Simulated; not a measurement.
# Ti2Gd2B2, a composed functional: a self-consistent calculation at fixed positions

Program: an electronic-structure code (development build), plane waves with its own PAW datasets. The cell is a known structure type with other elements put in, then strained and with its atoms displaced. It was generated, and needn't be a real material.

## Input

Lengths are in Å, energies in eV and positions fractional. Keys for the starting density, mixing and convergence are left out.

```yaml
crystal:
  lattice:
    - [3.929571, 0.03006, 0.016805]
    - [0.03006, 3.823563, -0.013929]
    - [0.031733, -0.026302, 7.149616]
  atoms:
    - { symbol: Ti, position: [0.742323, 0.238912, 0.002417], spin: 1.0 }
    - { symbol: Ti, position: [0.243617, 0.745921, 0.00692], spin: 1.0 }
    - { symbol: Gd, position: [0.254084, 0.250883, 0.654189], spin: 7.0 }
    - { symbol: Gd, position: [0.731024, 0.749849, 0.344899], spin: 7.0 }
    - { symbol: B, position: [0.248995, 0.245485, 0.253183] }
    - { symbol: B, position: [0.748187, 0.740694, 0.745851] }
kpoints:
  mp_grid: { grid: [3, 3, 2], shift: [0, 0, 0] }
magnetization:
  spin_polarized: true
scf:
  occupations: { method: fermi_dirac }
hamiltonian:
  pseudopotentials: { kind: paw }
  xc:
    exchange: pbe
    correlation: pbe
    exx: { coeff: 0.148, omega: 0.203 }
basis:
  ecutwfc: 420
```

## Result

The hybrid ran on the mesh above. Its free energy and density were then corrected to a 5×5×3 mesh, by adding the change that a PBE run showed between the two meshes.

- Free energy: -23978.2713 eV per cell, -3996.3785 eV per atom (its zero depends on the PAW datasets)
- Valence electrons: 66
- k-points at the start of the run: 10
- Spin: collinear
- Total spin moment of the cell: about 16.2 μB

Electrons near each atom are the smooth valence density's integral over a sphere (radii in Å: Ti 1.40, Gd 1.40, B 1.15). The spheres may overlap, only waves up to 11 Å⁻¹ are summed, and the values aren't ionic charges. The spin moments are the program's own, from other spheres that don't overlap.

| Atom | Electrons | Spin moment, μB |
|---|---|---|
| Ti 1 | 10.90 | 0.81 |
| Ti 2 | 10.90 | 0.80 |
| Gd 3 | 15.75 | 7.13 |
| Gd 4 | 15.77 | 7.12 |
| B 5 | 2.55 | -0.09 |
| B 6 | 2.52 | -0.08 |

Long-wave Fourier components of the smooth valence density, as its integral over the cell times exp(-iG·r), in electrons:

| h k l | d, Å | Re | Im |
|---|---|---|---|
| 0 0 1 | 7.149 | 3.48 | -0.69 |
| 1 0 0 | 3.929 | -1.92 | -0.08 |
| 0 1 0 | 3.823 | 0.24 | 0.02 |
| 0 0 2 | 3.575 | 4.01 | -1.05 |
| 1 0 1 | 3.456 | 16.3 | 0.96 |
| 1 0 -1 | 3.431 | -14.5 | -0.77 |
| 0 1 -1 | 3.382 | -15.3 | 0.25 |
| 0 1 1 | 3.361 | 16.1 | -0.14 |
| 1 1 0 | 2.762 | -8.18 | 0.25 |
| 1 -1 0 | 2.719 | 7.95 | 0.88 |
| 1 0 2 | 2.656 | -16.9 | -0.85 |
| 1 0 -2 | 2.633 | 17.7 | 0.76 |
| 0 1 -2 | 2.621 | 16.8 | -0.14 |
| 0 1 2 | 2.602 | -16.1 | -0.04 |

This state isn't known to be the ground state.
